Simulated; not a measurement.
# YSn2As2, a composed functional: a self-consistent calculation at fixed positions

Program: an electronic-structure code (development build), plane waves with its own PAW datasets. The cell is disordered. It was generated, and needn't be a real material.

## Input

Lengths are in Å, energies in eV and positions fractional. Keys for the starting density, mixing and convergence are left out.

```yaml
crystal:
  lattice:
    - [6.034018, -0.340536, 0.245736]
    - [-0.723171, 4.472249, -0.085587]
    - [0.355368, 0.33796, 5.131089]
  atoms:
    - { symbol: "Y", position: [0.804624, 0.563514, 0.195295] }
    - { symbol: Sn, position: [0.783346, 0.069104, 0.721066] }
    - { symbol: Sn, position: [0.239161, 0.226859, 0.221512] }
    - { symbol: As, position: [0.150656, 0.771976, 0.639296] }
    - { symbol: As, position: [0.431258, 0.388947, 0.69356] }
kpoints:
  mp_grid: { grid: [3, 4, 4], shift: [0.5, 0.0, 0.5] }
magnetization:
  spin_polarized: false
scf:
  occupations: { method: fermi_dirac, width: 0.0284 }
  lower_state_search: "off"
hamiltonian:
  pseudopotentials: { kind: paw }
  xc: { exchange: { pbe: 0.18, b88: 0.82 }, correlation: lyp }
basis:
  ecutwfc: 420
```

## Result

- Free energy: -25662.6573 eV per cell, -5132.5315 eV per atom (its zero depends on the PAW datasets)
- Energy extrapolated to zero smearing: -25662.6543 eV per cell
- Valence electrons: 69
- k-points at the start of the run: 24
- Spin: not polarised

Electrons near each atom are the smooth valence density's integral over a sphere (radii in Å: Y 1.40, Sn 1.40, As 1.40). The spheres may overlap, only waves up to 11 Å⁻¹ are summed, and the values aren't ionic charges.

| Atom | Electrons |
|---|---|
| Y 1 | 8.75 |
| Sn 2 | 12.22 |
| Sn 3 | 12.20 |
| As 4 | 13.93 |
| As 5 | 13.96 |

Long-wave Fourier components of the smooth valence density, as its integral over the cell times exp(-iG·r), in electrons:

| h k l | d, Å | Re | Im |
|---|---|---|---|
| 1 0 0 | 5.867 | 1.89 | -8.42 |
| 0 0 1 | 5.117 | -10.0 | 14.3 |
| 0 1 0 | 4.417 | -3.35 | -7.79 |
| 1 0 1 | 4.098 | -1.68 | 0.88 |
| 1 -1 0 | 3.975 | 10.9 | -8.97 |
| 1 0 -1 | 3.652 | 1.19 | 11.4 |
| 0 1 1 | 3.446 | -5.81 | 0.65 |
| 0 1 -1 | 3.249 | 3.54 | -9.46 |
| 1 1 0 | 3.205 | 6.80 | 15.4 |
| 1 -1 1 | 3.178 | -2.54 | -4.72 |
| 1 -1 -1 | 3.102 | 8.97 | 8.88 |
| 2 0 0 | 2.933 | -15.8 | 3.53 |
| 1 1 1 | 2.856 | -33.2 | 17.1 |
| 2 -1 0 | 2.738 | -21.8 | -8.70 |

This state isn't known to be the ground state.
